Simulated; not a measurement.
# Bi2O4ISm, PBE: a self-consistent calculation at fixed positions

Program: an electronic-structure code (development build), plane waves with its own PAW datasets. The cell is strained, with displaced atoms. It was generated, and needn't be a real material.

## Input

Lengths are in Å, energies in eV and positions fractional. Keys for the starting density, mixing and convergence are left out.

```yaml
crystal:
  lattice:
    - [3.891833, 0.141025, -0.016642]
    - [0.141025, 3.859516, -0.052126]
    - [-0.040549, -0.127009, 10.136469]
  atoms:
    - { symbol: Bi, position: [0.502321, 0.498251, 0.726803] }
    - { symbol: Bi, position: [0.483717, 0.461924, 0.274105] }
    - { symbol: O, position: [0.524889, 0.028395, 0.831571] }
    - { symbol: O, position: [0.996305, 0.544941, 0.834584] }
    - { symbol: O, position: [0.495282, 0.999673, 0.15405] }
    - { symbol: O, position: [0.958496, 0.527483, 0.119961] }
    - { symbol: I, position: [0.010618, 0.953085, 0.497688] }
    - { symbol: Sm, position: [0.016019, 0.960278, 0.01778] }
kpoints:
  mp_grid: { grid: [5, 5, 2], shift: [0.0, 0.0, 0.0] }
magnetization:
  spin_polarized: false
scf:
  occupations: { method: fermi_dirac }
  lower_state_search: "off"
hamiltonian:
  pseudopotentials: { kind: paw }
  xc: pbe
basis:
  ecutwfc: 420
```

## Result

- Free energy: -42818.5297 eV per cell, -5352.3162 eV per atom (its zero depends on the PAW datasets)
- Energy extrapolated to zero smearing: -42818.1672 eV per cell
- Valence electrons: 87
- k-points at the start of the run: 26
- Spin: not polarised

Electrons near each atom are the smooth valence density's integral over a sphere (radii in Å: Bi 1.40, O 0.95, I 1.40, Sm 1.40). The spheres may overlap, only waves up to 11 Å⁻¹ are summed, and the values aren't ionic charges.

| Atom | Electrons |
|---|---|
| Bi 1 | 12.79 |
| Bi 2 | 12.62 |
| O 3 | 5.63 |
| O 4 | 5.62 |
| O 5 | 5.68 |
| O 6 | 5.69 |
| I 7 | 15.11 |
| Sm 8 | 13.85 |

Long-wave Fourier components of the smooth valence density, as its integral over the cell times exp(-iG·r), in electrons:

| h k l | d, Å | Re | Im |
|---|---|---|---|
| 0 0 1 | 10.134 | 8.08 | -0.47 |
| 0 0 2 | 5.067 | -3.14 | -3.27 |
| 1 0 0 | 3.884 | 3.30 | -0.66 |
| 0 1 0 | 3.851 | 3.00 | 5.16 |
| 1 0 -1 | 3.635 | 3.30 | 1.75 |
| 0 1 -1 | 3.631 | 2.20 | 2.44 |
| 1 0 1 | 3.619 | 0.86 | 0.62 |
| 0 1 1 | 3.570 | -0.88 | -1.81 |
| 0 0 3 | 3.378 | -11.9 | -8.70 |
| 0 1 -2 | 3.104 | 30.2 | 8.20 |
| 1 0 -2 | 3.093 | 36.0 | 0.46 |
| 1 0 2 | 3.072 | 36.7 | -2.81 |
| 0 1 2 | 3.029 | 32.1 | 5.44 |
| 1 1 0 | 2.840 | 14.8 | 7.87 |

This state isn't known to be the ground state.
